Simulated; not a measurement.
# O12Cu4Ge4, PBE +U: a self-consistent calculation at fixed positions

Program: an electronic-structure code (development build), plane waves with its own PAW datasets. The cell matches entry 1520902 of the Crystallography Open Database, at 1.033 times its volume per atom.

## Input

Lengths are in Å, energies in eV and positions fractional. Keys for the starting density, mixing and convergence are left out.

```yaml
crystal:
  lattice:
    - [9.54695265, 0.0, 0.0]
    - [0.0, 7.97894205, 0.0]
    - [0.0, 0.0, 2.94527624]
  atoms:
    - { symbol: O, position: [0.1336, 0.0753, 0.5] }
    - { symbol: O, position: [0.6336, 0.0753, 0.5] }
    - { symbol: O, position: [0.3664, 0.9247, 0.5] }
    - { symbol: O, position: [0.8664, 0.9247, 0.5] }
    - { symbol: O, position: [0.1336, 0.4247, 0.5] }
    - { symbol: O, position: [0.6336, 0.4247, 0.5] }
    - { symbol: O, position: [0.3664, 0.5753, 0.5] }
    - { symbol: O, position: [0.8664, 0.5753, 0.5] }
    - { symbol: Cu, position: [0.25, 0.0, 0.0] }
    - { symbol: Cu, position: [0.75, 0.0, 0.0] }
    - { symbol: Cu, position: [0.25, 0.5, 0.0] }
    - { symbol: Cu, position: [0.75, 0.5, 0.0] }
    - { symbol: Ge, position: [0.02575, 0.25, 0.5] }
    - { symbol: Ge, position: [0.52575, 0.25, 0.5] }
    - { symbol: Ge, position: [0.47425, 0.75, 0.5] }
    - { symbol: Ge, position: [0.97425, 0.75, 0.5] }
    - { symbol: O, position: [0.42125, 0.25, 0.0] }
    - { symbol: O, position: [0.92125, 0.25, 0.0] }
    - { symbol: O, position: [0.07875, 0.75, 0.0] }
    - { symbol: O, position: [0.57875, 0.75, 0.0] }
kpoints:
  mp_grid: { grid: [2, 3, 6], shift: [0.5, 0.5, 0.0] }
magnetization:
  spin_polarized: true
scf:
  occupations: { method: methfessel_paxton, width: 0.0214 }
hamiltonian:
  pseudopotentials: { kind: paw }
  xc: pbe
  hubbard:
    projectors: all-electron-ortho-atomic
    sites: [{ species: Cu, l: d, u_eff: 3.92 }]
basis:
  ecutwfc: 420
```

## Result

- Free energy: -50479.9578 eV per cell, -2523.9979 eV per atom (its zero depends on the PAW datasets)
- Energy extrapolated to zero smearing: -50479.9578 eV per cell
- Valence electrons: 204
- k-points at the start of the run: 18 (the crystal's symmetry wasn't imposed)
- Spin: collinear

Electrons near each atom are the smooth valence density's integral over a sphere (radii in Å: O 0.95, Cu 1.40, Ge 1.40). The spheres may overlap, only waves up to 11 Å⁻¹ are summed, and the values aren't ionic charges. The spin moments are the program's own, from other spheres that don't overlap.

| Atom | Electrons | Spin moment, μB |
|---|---|---|
| O 1 | 5.80 | 0.12 |
| O 2 | 5.80 | 0.12 |
| O 3 | 5.80 | 0.12 |
| O 4 | 5.80 | 0.12 |
| O 5 | 5.80 | -0.12 |
| O 6 | 5.80 | -0.12 |
| O 7 | 5.80 | -0.12 |
| O 8 | 5.80 | -0.12 |
| Cu 9 | 19.00 | 0.68 |
| Cu 10 | 19.00 | 0.68 |
| Cu 11 | 19.00 | -0.68 |
| Cu 12 | 19.00 | -0.68 |
| Ge 13 | 15.01 | 0.00 |
| Ge 14 | 15.01 | 0.00 |
| Ge 15 | 15.01 | 0.00 |
| Ge 16 | 15.01 | 0.00 |
| O 17 | 5.79 | 0.00 |
| O 18 | 5.79 | 0.00 |
| O 19 | 5.79 | 0.00 |
| O 20 | 5.79 | 0.00 |

Long-wave Fourier components of the smooth valence density, as its integral over the cell times exp(-iG·r), in electrons:

| h k l | d, Å | Re | Im |
|---|---|---|---|
| 2 0 0 | 4.774 | -16.0 | 0.00 |
| 2 1 0 | 4.096 | -15.5 | 0.00 |
| 2 -1 0 | 4.096 | 15.5 | 0.00 |
| 0 2 0 | 3.990 | 24.5 | 0.00 |
| 2 2 0 | 3.061 | -106 | 0.00 |
| 2 -2 0 | 3.061 | -106 | 0.00 |
| 0 0 1 | 2.945 | 2.03 | 0.00 |
| 2 0 1 | 2.507 | -73.3 | 0.00 |
| 2 0 -1 | 2.507 | -73.3 | 0.00 |
| 2 1 1 | 2.391 | 37.1 | 0.00 |
| 2 1 -1 | 2.391 | 37.1 | 0.00 |
| 2 -1 1 | 2.391 | -37.1 | 0.00 |
| 2 -1 -1 | 2.391 | -37.1 | 0.00 |
| 4 0 0 | 2.387 | 42.9 | 0.00 |

This state isn't known to be the ground state.
